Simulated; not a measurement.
# YbSi3, PBE: a self-consistent calculation at fixed positions

Program: an electronic-structure code (development build), plane waves with its own PAW datasets. The cell is a known structure type with other elements put in, at an estimated volume. It was generated, and needn't be a real material.

## Input

Lengths are in Å, energies in eV and positions fractional. Keys for the starting density, mixing and convergence are left out.

```yaml
crystal:
  lattice:
    - [3.990654, 0.0, 0.0]
    - [0.0, 3.990654, 0.0]
    - [0.0, 0.0, 3.990654]
  atoms:
    - { symbol: Yb, position: [0.0, 0.0, 0.0] }
    - { symbol: Si, position: [0.0, 0.5, 0.5] }
    - { symbol: Si, position: [0.5, 0.0, 0.5] }
    - { symbol: Si, position: [0.5, 0.5, 0.0] }
kpoints:
  mp_grid: { grid: [5, 5, 5], shift: [0.5, 0.5, 0.5] }
magnetization:
  spin_polarized: false
scf:
  occupations: { method: cold, width: 0.0138 }
  lower_state_search: "off"
hamiltonian:
  pseudopotentials: { kind: paw }
  xc: pbe
basis:
  ecutwfc: 420
```

## Result

- Free energy: -15703.1530 eV per cell, -3925.7883 eV per atom (its zero depends on the PAW datasets)
- Energy extrapolated to zero smearing: -15703.1527 eV per cell
- Valence electrons: 36
- k-points at the start of the run: 10
- Spin: not polarised

Electrons near each atom are the smooth valence density's integral over a sphere (radii in Å: Yb 1.40, Si 1.40). The spheres may overlap, only waves up to 11 Å⁻¹ are summed, and the values aren't ionic charges.

| Atom | Electrons |
|---|---|
| Yb 1 | 22.44 |
| Si 2 | 3.37 |
| Si 3 | 3.37 |
| Si 4 | 3.37 |

Long-wave Fourier components of the smooth valence density, as its integral over the cell times exp(-iG·r), in electrons:

| h k l | d, Å | Re | Im |
|---|---|---|---|
| 0 0 1 | 3.991 | 17.1 | 0.00 |
| 0 1 0 | 3.991 | 17.1 | 0.00 |
| 1 0 0 | 3.991 | 17.1 | 0.00 |
| 0 1 1 | 2.822 | 14.9 | 0.00 |
| 0 1 -1 | 2.822 | 14.9 | 0.00 |
| 1 0 1 | 2.822 | 14.9 | 0.00 |
| 1 0 -1 | 2.822 | 14.9 | 0.00 |
| 1 1 0 | 2.822 | 14.9 | 0.00 |
| 1 -1 0 | 2.822 | 14.9 | 0.00 |
| 1 1 1 | 2.304 | 14.4 | 0.00 |
| 1 1 -1 | 2.304 | 14.4 | 0.00 |
| 1 -1 1 | 2.304 | 14.4 | 0.00 |
| 1 -1 -1 | 2.304 | 14.4 | 0.00 |
| 0 0 2 | 1.995 | 11.8 | 0.00 |

This state isn't known to be the ground state.
